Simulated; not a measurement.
# Mn2Cl6Cs2, r2SCAN: a self-consistent calculation at fixed positions

Program: an electronic-structure code (development build), plane waves with its own PAW datasets. The cell is a slab in vacuum. It was generated, and needn't be a real material.

## Input

Lengths are in Å, energies in eV and positions fractional. Keys for the starting density, mixing and convergence are left out.

```yaml
crystal:
  lattice:
    - [6.21574, 0.0, 0.0]
    - [0.134434, 7.548168, 0.0]
    - [0.0, 0.0, 21.20179086]
  atoms:
    - { symbol: Mn, position: [0.968237, 0.70307, 0.50977865] }
    - { symbol: Mn, position: [0.485289, 0.710791, 0.50817988] }
    - { symbol: Cl, position: [0.242963, 0.723102, 0.59529019] }
    - { symbol: Cl, position: [0.786928, 0.506269, 0.55261396] }
    - { symbol: Cl, position: [0.246264, 0.521891, 0.44919073] }
    - { symbol: Cl, position: [0.718171, 0.771725, 0.41119768] }
    - { symbol: Cl, position: [0.227904, 0.973205, 0.45589866] }
    - { symbol: Cl, position: [0.779331, 0.938914, 0.55193875] }
    - { symbol: Cs, position: [0.73044, 0.237758, 0.40090953] }
    - { symbol: Cs, position: [0.253365, 0.245826, 0.59909047] }
kpoints:
  mp_grid: { grid: [3, 3, 1], shift: [0.0, 0.5, 0.0] }
magnetization:
  spin_polarized: false
scf:
  occupations: { method: fermi_dirac, width: 0.0159 }
  lower_state_search: "off"
hamiltonian:
  pseudopotentials: { kind: paw }
  xc: r2scan
efield:
  axis: 3
  dipole_correction: true
basis:
  ecutwfc: 500
```

## Result

- Free energy: -25691.5921 eV per cell, -2569.1592 eV per atom (its zero depends on the PAW datasets)
- Energy extrapolated to zero smearing: -25691.5914 eV per cell
- Valence electrons: 90
- k-points at the start of the run: 5
- Spin: not polarised

Electrons near each atom are the smooth valence density's integral over a sphere (radii in Å: Mn 1.40, Cl 1.28, Cs 1.40). The spheres may overlap, only waves up to 11 Å⁻¹ are summed, and the values aren't ionic charges.

| Atom | Electrons |
|---|---|
| Mn 1 | 14.47 |
| Mn 2 | 14.04 |
| Cl 3 | 6.24 |
| Cl 4 | 6.36 |
| Cl 5 | 6.23 |
| Cl 6 | 6.19 |
| Cl 7 | 6.17 |
| Cl 8 | 6.24 |
| Cs 9 | 6.66 |
| Cs 10 | 6.67 |

Long-wave Fourier components of the smooth valence density, as its integral over the cell times exp(-iG·r), in electrons:

| h k l | d, Å | Re | Im |
|---|---|---|---|
| 0 0 1 | 21.202 | -81.9 | 2.28 |
| 0 0 2 | 10.601 | 61.0 | -4.06 |
| 0 1 0 | 7.548 | -7.29 | 29.8 |
| 0 1 1 | 7.111 | 5.25 | -31.5 |
| 0 1 -1 | 7.111 | 9.13 | -28.3 |
| 0 0 3 | 7.067 | -35.7 | 5.10 |
| 1 0 0 | 6.215 | 1.40 | 0.99 |
| 0 1 2 | 6.149 | -3.35 | 32.3 |
| 0 1 -2 | 6.149 | -10.4 | 26.9 |
| 1 0 1 | 5.964 | 5.00 | 0.77 |
| 1 0 -1 | 5.964 | -8.02 | -2.87 |
| 1 0 2 | 5.361 | -6.54 | -1.91 |
| 1 0 -2 | 5.361 | 10.0 | 4.18 |
| 0 0 4 | 5.300 | 15.0 | -5.55 |

This state isn't known to be the ground state.
